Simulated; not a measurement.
# Ni2As4, a composed functional: a self-consistent calculation at fixed positions

Program: an electronic-structure code (development build), plane waves with its own PAW datasets. The cell is a slab in vacuum. It was generated, and needn't be a real material.

## Input

Lengths are in Å, energies in eV and positions fractional. Keys for the starting density, mixing and convergence are left out.

```yaml
crystal:
  lattice:
    - [6.958638, 0.0, 0.0]
    - [2.025449, 5.678875, 0.0]
    - [0.0, 0.0, 18.77355129]
  atoms:
    - { symbol: Ni, position: [0.121126, 0.171694, 0.52634947] }
    - { symbol: Ni, position: [0.515396, 0.553897, 0.45276463] }
    - { symbol: As, position: [0.491857, 0.92495, 0.50423497] }
    - { symbol: As, position: [0.784533, 0.444539, 0.54723537] }
    - { symbol: As, position: [0.299907, 0.473366, 0.52915523] }
    - { symbol: As, position: [0.989323, 0.860668, 0.51579691] }
kpoints:
  mp_grid: { grid: [3, 3, 1], shift: [0.5, 0.0, 0.0] }
magnetization:
  spin_polarized: false
scf:
  occupations: { method: fermi_dirac }
  lower_state_search: "off"
hamiltonian:
  pseudopotentials: { kind: paw }
  xc:
    exchange: { pbe: { weight: 1.0, kappa: 0.524, mu: 0.1775 } }
    correlation: pbe
efield:
  axis: 3
  dipole_correction: true
basis:
  ecutwfc: 420
```

## Result

- Free energy: -30957.6960 eV per cell, -5159.6160 eV per atom (its zero depends on the PAW datasets)
- Energy extrapolated to zero smearing: -30957.5921 eV per cell
- Valence electrons: 96
- k-points at the start of the run: 5
- Spin: not polarised

Electrons near each atom are the smooth valence density's integral over a sphere (radii in Å: Ni 1.38, As 1.40). The spheres may overlap, only waves up to 11 Å⁻¹ are summed, and the values aren't ionic charges.

| Atom | Electrons |
|---|---|
| Ni 1 | 17.49 |
| Ni 2 | 17.46 |
| As 3 | 13.70 |
| As 4 | 13.70 |
| As 5 | 13.91 |
| As 6 | 13.71 |

Long-wave Fourier components of the smooth valence density, as the integral over the cell of the density times exp(-iG·r), in electrons:

| h k l | d, Å | Re | Im |
|---|---|---|---|
| 0 0 1 | 18.774 | -92.9 | 6.64 |
| 0 0 2 | 9.387 | 84.2 | -12.6 |
| 1 0 0 | 6.554 | -5.73 | -9.48 |
| 0 0 3 | 6.258 | -71.3 | 17.4 |
| 1 0 1 | 6.188 | 6.05 | 17.5 |
| 1 0 -1 | 6.188 | 4.47 | 1.85 |
| 0 1 0 | 5.679 | -12.8 | 0.35 |
| 0 1 1 | 5.436 | 15.9 | 0.51 |
| 0 1 -1 | 5.436 | 6.98 | -1.40 |
| 1 0 2 | 5.374 | -5.68 | -24.9 |
| 1 0 -2 | 5.374 | -2.19 | 4.59 |
| 1 1 0 | 5.253 | 10.3 | -18.5 |
| 1 1 1 | 5.059 | -8.39 | 14.0 |
| 1 1 -1 | 5.059 | -10.7 | 21.2 |

This state isn't known to be the ground state. Spin polarisation was switched off, and a magnetic state may lie much lower.
